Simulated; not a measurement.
# Li2B2O4, PBE: a self-consistent calculation at fixed positions

Program: an electronic-structure code (development build), plane waves with its own PAW datasets. The cell is strained, with displaced atoms. It was generated, and needn't be a real material.

## Input

Lengths are in Å, energies in eV and positions fractional. Keys for the starting density, mixing and convergence are left out.

```yaml
crystal:
  lattice:
    - [-0.023804, 4.289928, 0.013505]
    - [4.216666, -0.023804, 0.007944]
    - [2.090268, 2.122584, -3.329493]
  atoms:
    - { symbol: Li, position: [0.515433, 0.499493, 0.99415] }
    - { symbol: Li, position: [0.257893, 0.75104, 0.495713] }
    - { symbol: B, position: [0.003341, 0.000466, 0.989716] }
    - { symbol: B, position: [0.758981, 0.249341, 0.506803] }
    - { symbol: O, position: [0.370972, 0.283625, 0.744071] }
    - { symbol: O, position: [0.717337, 0.137992, 0.238091] }
    - { symbol: O, position: [0.886272, 0.984309, 0.742983] }
    - { symbol: O, position: [0.025289, 0.62836, 0.263682] }
kpoints:
  mp_grid: { grid: [5, 5, 5], shift: [0.5, 0.0, 0.5] }
magnetization:
  spin_polarized: false
scf:
  occupations: { method: gaussian, width: 0.0151 }
  lower_state_search: "off"
hamiltonian:
  pseudopotentials: { kind: paw }
  xc: pbe
basis:
  ecutwfc: 420
```

## Result

- Free energy: -2999.8557 eV per cell, -374.9820 eV per atom (its zero depends on the PAW datasets)
- Energy extrapolated to zero smearing: -2999.8557 eV per cell
- Valence electrons: 36
- k-points at the start of the run: 63
- Spin: not polarised

Electrons near each atom are the smooth valence density's integral over a sphere (radii in Å: Li 1.40, B 1.15, O 0.95). The spheres may overlap, only waves up to 11 Å⁻¹ are summed, and the values aren't ionic charges.

| Atom | Electrons |
|---|---|
| Li 1 | 3.53 |
| Li 2 | 3.63 |
| B 3 | 4.75 |
| B 4 | 4.59 |
| O 5 | 5.93 |
| O 6 | 5.90 |
| O 7 | 6.02 |
| O 8 | 5.94 |

Long-wave Fourier components of the smooth valence density, as the integral over the cell of the density times exp(-iG·r), in electrons:

| h k l | d, Å | Re | Im |
|---|---|---|---|
| 1 0 0 | 3.620 | 3.63 | 3.32 |
| 1 0 1 | 3.599 | 3.21 | -2.34 |
| 0 1 0 | 3.572 | 3.08 | -3.99 |
| 0 1 1 | 3.559 | 4.00 | 3.04 |
| 0 0 1 | 3.340 | -0.45 | 0.17 |
| 1 -1 0 | 3.024 | -0.03 | -0.38 |
| 1 1 1 | 2.990 | 0.64 | 0.10 |
| 1 -1 -1 | 2.244 | 4.88 | -12.0 |
| 1 -1 1 | 2.240 | 3.57 | 12.0 |
| 1 1 0 | 2.236 | 5.03 | 11.0 |
| 1 1 2 | 2.220 | 4.17 | -11.8 |
| 2 0 1 | 2.145 | -5.41 | -0.53 |
| 0 2 1 | 2.108 | -4.40 | 0.98 |
| 1 0 -1 | 1.982 | -3.98 | 3.68 |

This state isn't known to be the ground state.
